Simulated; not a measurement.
# Mn2V2As2, PBE with spin-orbit coupling: a self-consistent calculation at fixed positions

Program: an electronic-structure code (development build), plane waves with its own PAW datasets. The cell is strained, with displaced atoms. It was generated, and needn't be a real material.

## Input

Lengths are in Å, energies in eV and positions fractional. Keys for the starting density, mixing and convergence are left out.

```yaml
crystal:
  lattice:
    - [3.766633, -0.025901, 0.050038]
    - [-0.025901, 3.729989, 0.101972]
    - [0.087156, 0.177615, 6.589076]
  atoms:
    - { symbol: Mn, position: [0.987306, 0.451616, 0.334416] }
    - { symbol: Mn, position: [0.486641, 0.003716, 0.63999] }
    - { symbol: V, position: [0.027898, 0.005549, 0.005327] }
    - { symbol: V, position: [0.495149, 0.455943, 0.986232] }
    - { symbol: As, position: [0.035728, 0.462651, 0.706451] }
    - { symbol: As, position: [0.462245, 0.983405, 0.273253] }
kpoints:
  mp_grid: { grid: [5, 5, 3], shift: [0.0, 0.5, 0.0] }
magnetization:
  noncollinear: true
  spin_orbit: true
scf:
  occupations: { method: fermi_dirac }
hamiltonian:
  pseudopotentials: { kind: paw_fr }
  xc: pbe
basis:
  ecutwfc: 420
```

## Result

- Free energy: -23335.2078 eV per cell, -3889.2013 eV per atom (its zero depends on the PAW datasets)
- Energy extrapolated to zero smearing: -23335.0656 eV per cell
- Valence electrons: 86
- k-points at the start of the run: 38
- Spin: spinor wavefunctions, with every site's spin moment under 0.01 μB

Electrons near each atom are the smooth valence density's integral over a sphere (radii in Å: Mn 1.40, V 1.40, As 1.40). The spheres may overlap, only waves up to 11 Å⁻¹ are summed, and the values aren't ionic charges.

| Atom | Electrons |
|---|---|
| Mn 1 | 14.41 |
| Mn 2 | 14.41 |
| V 3 | 12.38 |
| V 4 | 12.34 |
| As 5 | 14.33 |
| As 6 | 14.39 |

Long-wave Fourier components of the smooth valence density, as its integral over the cell times exp(-iG·r), in electrons:

| h k l | d, Å | Re | Im |
|---|---|---|---|
| 0 0 1 | 6.580 | 1.95 | -1.01 |
| 1 0 0 | 3.765 | -0.10 | -7.32 |
| 0 1 0 | 3.726 | 1.16 | -8.28 |
| 0 1 1 | 3.321 | 0.96 | -4.40 |
| 1 0 1 | 3.307 | 1.31 | 0.51 |
| 0 0 2 | 3.290 | -9.02 | -2.77 |
| 1 0 -1 | 3.231 | -1.20 | -1.87 |
| 0 1 -1 | 3.169 | -1.09 | 3.36 |
| 1 -1 0 | 2.668 | -21.5 | 1.04 |
| 1 1 0 | 2.629 | -21.6 | -6.63 |
| 0 1 2 | 2.536 | 3.05 | -11.4 |
| 1 0 2 | 2.511 | -3.80 | 10.2 |
| 1 1 1 | 2.491 | 21.8 | 3.53 |
| 1 -1 -1 | 2.490 | 29.8 | -6.09 |

A later search on this cell and these settings reached a state 234 meV per atom lower, so the state above isn't the ground state.
